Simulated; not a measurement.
# Sr2ZnN2, r2SCAN: a self-consistent calculation at fixed positions

Program: an electronic-structure code (development build), plane waves with its own PAW datasets. The cell matches entry 1005019 of the Crystallography Open Database, at 1.019 times its volume per atom.

## Input

Lengths are in Å, energies in eV and positions fractional. Keys for the starting density, mixing and convergence are left out.

```yaml
crystal:
  lattice:
    - [0.0, 3.880787, 0.0]
    - [3.880787, 0.0, 0.0]
    - [1.940393, 1.940393, -6.507724]
  atoms:
    - { symbol: Sr, position: [0.3409, 0.3409, 0.3182] }
    - { symbol: Sr, position: [0.6591, 0.6591, 0.6818] }
    - { symbol: Zn, position: [0.0, 0.0, 0.0] }
    - { symbol: "N", position: [0.1449, 0.1449, 0.7102] }
    - { symbol: "N", position: [0.8551, 0.8551, 0.2898] }
kpoints:
  mp_grid: { grid: [5, 5, 3], shift: [0.5, 0.5, 0.0] }
magnetization:
  spin_polarized: false
scf:
  occupations: { method: fermi_dirac, width: 0.0122 }
  lower_state_search: "off"
hamiltonian:
  pseudopotentials: { kind: paw }
  xc: r2scan
basis:
  ecutwfc: 500
```

## Result

- Free energy: -11209.0816 eV per cell, -2241.8163 eV per atom (its zero depends on the PAW datasets)
- Energy extrapolated to zero smearing: -11209.0816 eV per cell
- Valence electrons: 42
- k-points at the start of the run: 24
- Spin: not polarised

Electrons near each atom are the smooth valence density's integral over a sphere (radii in Å: Sr 1.40, Zn 1.40, N 1.02). The spheres may overlap, only waves up to 11 Å⁻¹ are summed, and the values aren't ionic charges.

| Atom | Electrons |
|---|---|
| Sr 1 | 8.07 |
| Sr 2 | 8.07 |
| Zn 3 | 11.82 |
| N 4 | 4.74 |
| N 5 | 4.74 |

Long-wave Fourier components of the smooth valence density, as its integral over the cell times exp(-iG·r), in electrons:

| h k l | d, Å | Re | Im |
|---|---|---|---|
| 0 0 1 | 6.508 | 1.70 | 0.00 |
| 0 1 0 | 3.719 | 8.16 | 0.00 |
| 1 0 0 | 3.719 | 8.16 | 0.00 |
| 0 1 1 | 3.719 | 8.16 | 0.00 |
| 1 0 1 | 3.719 | 8.16 | 0.00 |
| 0 0 2 | 3.254 | -4.88 | 0.00 |
| 0 1 2 | 2.893 | 10.8 | 0.00 |
| 0 1 -1 | 2.893 | 10.8 | 0.00 |
| 1 0 2 | 2.893 | 10.8 | 0.00 |
| 1 0 -1 | 2.893 | 10.8 | 0.00 |
| 1 1 1 | 2.744 | 22.7 | 0.00 |
| 1 -1 0 | 2.744 | 22.7 | 0.00 |
| 1 1 0 | 2.529 | 2.98 | 0.00 |
| 1 1 2 | 2.529 | 2.98 | 0.00 |

This state isn't known to be the ground state.
